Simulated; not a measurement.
# NaLi5Sn4, a composed functional: a self-consistent calculation at fixed positions

Program: an electronic-structure code (development build), plane waves with its own PAW datasets. The cell is strained, with displaced atoms. It was generated, and needn't be a real material.

## Input

Lengths are in Å, energies in eV and positions fractional. Keys for the starting density, mixing and convergence are left out.

```yaml
crystal:
  lattice:
    - [4.746189, 0.069146, -0.217509]
    - [-2.313212, 4.199161, 0.137738]
    - [-2.841413, 1.451801, 10.378583]
  atoms:
    - { symbol: Na, position: [0.485553, 0.522765, 0.489528] }
    - { symbol: Li, position: [0.591796, 0.425943, 0.76583] }
    - { symbol: Li, position: [0.940985, 0.073984, 0.805175] }
    - { symbol: Sn, position: [0.783639, 0.229001, 0.306989] }
    - { symbol: Sn, position: [0.659964, 0.327749, 0.024702] }
    - { symbol: Li, position: [0.861522, 0.161851, 0.561409] }
    - { symbol: Sn, position: [0.226423, 0.789352, 0.674241] }
    - { symbol: Li, position: [0.09156, 0.944017, 0.19481] }
    - { symbol: Sn, position: [0.316989, 0.667934, 0.953137] }
    - { symbol: Li, position: [0.140888, 0.840321, 0.411056] }
kpoints:
  mp_grid: { grid: [5, 4, 2], shift: [0.5, 0.5, 0.5] }
magnetization:
  spin_polarized: false
scf:
  occupations: { method: fermi_dirac }
  lower_state_search: "off"
hamiltonian:
  pseudopotentials: { kind: paw }
  xc: { exchange: r2scan, correlation: pbesol }
basis:
  ecutwfc: 500
```

## Result

- Free energy: -26710.9830 eV per cell, -2671.0983 eV per atom (its zero depends on the PAW datasets)
- Energy extrapolated to zero smearing: -26710.9302 eV per cell
- Valence electrons: 80
- k-points at the start of the run: 20
- Spin: not polarised

Electrons near each atom are the smooth valence density's integral over a sphere (radii in Å: Na 1.40, Li 1.40, Sn 1.40). The spheres may overlap, only waves up to 11 Å⁻¹ are summed, and the values aren't ionic charges.

| Atom | Electrons |
|---|---|
| Na 1 | 8.32 |
| Li 2 | 2.72 |
| Li 3 | 2.56 |
| Sn 4 | 12.30 |
| Sn 5 | 12.35 |
| Li 6 | 2.73 |
| Sn 7 | 12.39 |
| Li 8 | 2.53 |
| Sn 9 | 12.32 |
| Li 10 | 2.76 |

Long-wave Fourier components of the smooth valence density, as its integral over the cell times exp(-iG·r), in electrons:

| h k l | d, Å | Re | Im |
|---|---|---|---|
| 0 0 1 | 10.226 | 3.47 | 2.91 |
| 0 0 2 | 5.113 | 9.30 | 3.01 |
| 0 1 0 | 4.183 | -9.04 | -0.46 |
| 1 0 -1 | 4.113 | -22.8 | 3.66 |
| 1 0 0 | 4.103 | -8.57 | -0.78 |
| 0 1 1 | 4.097 | -22.8 | -3.94 |
| 1 -1 -1 | 4.089 | -8.04 | -2.91 |
| 1 -1 0 | 3.856 | -19.7 | -1.35 |
| 1 -1 -2 | 3.740 | 16.7 | 1.52 |
| 0 1 -1 | 3.680 | 12.5 | -1.01 |
| 1 0 -2 | 3.582 | -11.5 | -0.76 |
| 1 0 1 | 3.561 | 12.0 | -0.93 |
| 0 1 2 | 3.510 | -12.1 | -1.23 |
| 0 0 3 | 3.409 | 19.8 | 2.62 |

This state isn't known to be the ground state.
